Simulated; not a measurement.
# Sr4F8, PBE: a self-consistent calculation at fixed positions

Program: an electronic-structure code (development build), plane waves with its own PAW datasets. The cell is strained, with displaced atoms. It was generated, and needn't be a real material.

## Input

Lengths are in Å, energies in eV and positions fractional. Keys for the starting density, mixing and convergence are left out.

```yaml
crystal:
  lattice:
    - [-2.933302, 5.931641, 2.995847]
    - [2.947439, -2.782194, 5.638579]
    - [2.95317, 2.938189, 0.075132]
  atoms:
    - { symbol: Sr, position: [0.964795, 0.018314, 0.966098] }
    - { symbol: Sr, position: [0.996199, 0.48957, 0.531618] }
    - { symbol: Sr, position: [0.527001, 0.782968, 0.731074] }
    - { symbol: Sr, position: [0.495175, 0.26346, 0.233917] }
    - { symbol: F, position: [0.056551, 0.180493, 0.487291] }
    - { symbol: F, position: [0.110359, 0.64554, 0.925814] }
    - { symbol: F, position: [0.621148, 0.943673, 0.151657] }
    - { symbol: F, position: [0.602062, 0.415113, 0.683686] }
    - { symbol: F, position: [0.338977, 0.580952, 0.302834] }
    - { symbol: F, position: [0.350894, 0.053871, 0.802311] }
    - { symbol: F, position: [0.907187, 0.283802, 0.022801] }
    - { symbol: F, position: [0.855902, 0.811743, 0.586264] }
kpoints:
  mp_grid: { grid: [3, 3, 5], shift: [0.0, 0.5, 0.5] }
magnetization:
  spin_polarized: false
scf:
  occupations: { method: fermi_dirac }
  lower_state_search: "off"
hamiltonian:
  pseudopotentials: { kind: paw }
  xc: pbe
basis:
  ecutwfc: 420
```

## Result

- Free energy: -20665.8381 eV per cell, -1722.1532 eV per atom (its zero depends on the PAW datasets)
- Energy extrapolated to zero smearing: -20665.8381 eV per cell
- Valence electrons: 96
- k-points at the start of the run: 23
- Spin: not polarised

Electrons near each atom are the smooth valence density's integral over a sphere (radii in Å: Sr 1.40, F 0.96). The spheres may overlap, only waves up to 11 Å⁻¹ are summed, and the values aren't ionic charges.

| Atom | Electrons |
|---|---|
| Sr 1 | 8.48 |
| Sr 2 | 8.20 |
| Sr 3 | 8.12 |
| Sr 4 | 8.02 |
| F 5 | 6.78 |
| F 6 | 6.72 |
| F 7 | 6.76 |
| F 8 | 6.72 |
| F 9 | 6.71 |
| F 10 | 6.71 |
| F 11 | 6.82 |
| F 12 | 6.74 |

Long-wave Fourier components of the smooth valence density, as the integral over the cell of the density times exp(-iG·r), in electrons:

| h k l | d, Å | Re | Im |
|---|---|---|---|
| 0 1 0 | 6.825 | 1.80 | -2.68 |
| 1 0 0 | 6.820 | 3.60 | 2.89 |
| 1 -1 0 | 5.333 | -1.94 | 8.98 |
| 1 1 0 | 4.438 | -1.31 | 1.57 |
| 1 0 1 | 4.001 | -2.51 | 4.10 |
| 0 0 1 | 3.963 | 1.17 | 7.84 |
| 0 1 1 | 3.564 | 2.78 | 0.68 |
| 1 -1 1 | 3.481 | 0.45 | 4.20 |
| 1 1 1 | 3.423 | 18.5 | -0.52 |
| 0 2 0 | 3.412 | 0.56 | -0.83 |
| 2 0 0 | 3.410 | 24.9 | 2.09 |
| 0 1 -1 | 3.305 | 17.3 | -3.45 |
| 1 -2 0 | 3.301 | 21.2 | 4.54 |
| 2 -1 0 | 3.300 | -2.15 | 13.9 |

This state isn't known to be the ground state.
